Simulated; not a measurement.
# RbHgN3O6, PBE: a self-consistent calculation at fixed positions

Program: an electronic-structure code (development build), plane waves with its own PAW datasets. The cell is a slab in vacuum. It was generated, and needn't be a real material.

## Input

Lengths are in Å, energies in eV and positions fractional. Keys for the starting density, mixing and convergence are left out.

```yaml
crystal:
  lattice:
    - [5.620484, 0.0, 0.0]
    - [0.032429, 5.534959, 0.0]
    - [0.0, 0.0, 21.30733864]
  atoms:
    - { symbol: Rb, position: [0.987471, 0.009226, 0.40034606] }
    - { symbol: Hg, position: [0.476755, 0.522265, 0.53607296] }
    - { symbol: "N", position: [0.489185, 0.518567, 0.39503902] }
    - { symbol: "N", position: [0.982714, 0.521203, 0.53573612] }
    - { symbol: "N", position: [0.47383, 0.006874, 0.53342909] }
    - { symbol: O, position: [0.228425, 0.50342, 0.39927062] }
    - { symbol: O, position: [0.744277, 0.501319, 0.39808991] }
    - { symbol: O, position: [0.965997, 0.259083, 0.5337905] }
    - { symbol: O, position: [0.983, 0.7565, 0.53351155] }
    - { symbol: O, position: [0.485751, 0.990592, 0.46257703] }
    - { symbol: O, position: [0.472854, 0.020517, 0.60496098] }
kpoints:
  mp_grid: { grid: [3, 3, 1], shift: [0.5, 0.0, 0.0] }
magnetization:
  spin_polarized: false
scf:
  occupations: { method: fermi_dirac }
hamiltonian:
  pseudopotentials: { kind: paw }
  xc: pbe
basis:
  ecutwfc: 420
efield:
  axis: 3
  dipole_correction: true
```

## Result

- Free energy: -21613.2165 eV per cell, -1964.8379 eV per atom (its zero depends on the PAW datasets)
- Energy extrapolated to zero smearing: -21612.9220 eV per cell
- Valence electrons: 80
- k-points at the start of the run: 5
- Spin: not polarised

Electrons near each atom are the smooth valence density's integral over a sphere (radii in Å: Rb 1.40, Hg 1.40, N 1.02, O 0.95). The spheres may overlap, only waves up to 11 Å⁻¹ are summed, and the values aren't ionic charges.

| Atom | Electrons |
|---|---|
| Rb 1 | 7.43 |
| Hg 2 | 18.44 |
| N 3 | 4.84 |
| N 4 | 5.18 |
| N 5 | 4.63 |
| O 6 | 5.47 |
| O 7 | 5.50 |
| O 8 | 5.43 |
| O 9 | 5.67 |
| O 10 | 5.43 |
| O 11 | 5.35 |

Long-wave Fourier components of the smooth valence density, as the integral over the cell of the density times exp(-iG·r), in electrons:

| h k l | d, Å | Re | Im |
|---|---|---|---|
| 0 0 1 | 21.307 | -71.8 | -3.86 |
| 0 0 2 | 10.654 | 50.5 | 3.47 |
| 0 0 3 | 7.102 | -24.6 | 2.97 |
| 1 0 0 | 5.620 | -14.2 | -2.18 |
| 0 1 0 | 5.535 | -14.6 | 2.63 |
| 1 0 1 | 5.434 | 14.0 | -3.12 |
| 1 0 -1 | 5.434 | 12.2 | 7.11 |
| 0 1 1 | 5.357 | 13.6 | 0.87 |
| 0 1 -1 | 5.357 | 13.4 | -6.07 |
| 0 0 4 | 5.327 | 3.31 | -13.9 |
| 1 0 2 | 4.971 | -11.6 | 6.52 |
| 1 0 -2 | 4.971 | -8.80 | -9.52 |
| 0 1 2 | 4.912 | -10.6 | -1.15 |
| 0 1 -2 | 4.912 | -10.6 | 6.15 |

This state isn't known to be the ground state.
